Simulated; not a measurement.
# Th4Se8, a composed functional: a self-consistent calculation at fixed positions

Program: an electronic-structure code (development build), plane waves with its own PAW datasets. The cell is a known structure type with other elements put in, at an estimated volume, with no exact symmetry. It was generated, and needn't be a real material.

## Input

Lengths are in Å, energies in eV and positions fractional. Keys for the starting density, mixing and convergence are left out.

```yaml
crystal:
  lattice:
    - [8.95616276, -0.02559761, -0.04761283]
    - [-0.02157573, 7.65061403, 0.01792091]
    - [-0.02357675, 0.01052893, 4.3822565]
  atoms:
    - { symbol: Th, position: [0.1232, 0.251055, 0.29174] }
    - { symbol: Th, position: [0.871016, 0.765715, 0.743163] }
    - { symbol: Th, position: [0.620697, 0.252649, 0.766895] }
    - { symbol: Th, position: [0.369695, 0.756496, 0.259579] }
    - { symbol: Se, position: [0.054302, 0.845418, 0.243813] }
    - { symbol: Se, position: [0.931258, 0.152047, 0.757762] }
    - { symbol: Se, position: [0.566158, 0.636827, 0.719664] }
    - { symbol: Se, position: [0.439619, 0.357287, 0.244678] }
    - { symbol: Se, position: [0.82883, 0.453636, 0.264185] }
    - { symbol: Se, position: [0.181414, 0.557662, 0.764483] }
    - { symbol: Se, position: [0.319587, 0.017675, 0.747624] }
    - { symbol: Se, position: [0.677845, 0.963295, 0.264294] }
kpoints:
  mp_grid: { grid: [2, 3, 4], shift: [0.5, 0.5, 0.0] }
magnetization:
  spin_polarized: false
scf:
  occupations: { method: fermi_dirac }
  lower_state_search: "off"
hamiltonian:
  pseudopotentials: { kind: paw }
  xc:
    exchange: { pbe: { weight: 1.0, kappa: 0.806, mu: 0.1815 } }
    correlation: pbesol
basis:
  ecutwfc: 420
```

## Result

- Free energy: -96369.3746 eV per cell, -8030.7812 eV per atom (its zero depends on the PAW datasets)
- Energy extrapolated to zero smearing: -96369.3701 eV per cell
- Valence electrons: 176
- k-points at the start of the run: 12
- Spin: not polarised

Electrons near each atom are the smooth valence density's integral over a sphere (radii in Å: Th 1.40, Se 1.40). The spheres may overlap, only waves up to 11 Å⁻¹ are summed, and the values aren't ionic charges.

| Atom | Electrons |
|---|---|
| Th 1 | 8.47 |
| Th 2 | 8.53 |
| Th 3 | 8.51 |
| Th 4 | 8.52 |
| Se 5 | 15.28 |
| Se 6 | 15.26 |
| Se 7 | 15.24 |
| Se 8 | 15.26 |
| Se 9 | 15.05 |
| Se 10 | 15.06 |
| Se 11 | 15.10 |
| Se 12 | 15.07 |

Long-wave Fourier components of the smooth valence density, as the integral over the cell of the density times exp(-iG·r), in electrons:

| h k l | d, Å | Re | Im |
|---|---|---|---|
| 1 0 0 | 8.956 | 0.53 | 1.10 |
| 0 1 0 | 7.651 | 0.19 | 2.53 |
| 1 -1 0 | 5.833 | 3.99 | -0.20 |
| 1 1 0 | 5.801 | 12.3 | 0.84 |
| 2 0 0 | 4.478 | 4.80 | 1.84 |
| 0 0 1 | 4.382 | -4.02 | 0.02 |
| 1 0 -1 | 3.953 | -7.72 | -1.48 |
| 1 0 1 | 3.920 | 11.5 | -3.20 |
| 2 -1 0 | 3.874 | -17.3 | 3.72 |
| 2 1 0 | 3.855 | 12.7 | -0.79 |
| 0 2 0 | 3.825 | 7.20 | 2.97 |
| 0 1 1 | 3.810 | -1.56 | -0.67 |
| 0 1 -1 | 3.795 | 2.72 | -2.24 |
| 1 -2 0 | 3.525 | -1.62 | 0.71 |

This state isn't known to be the ground state.
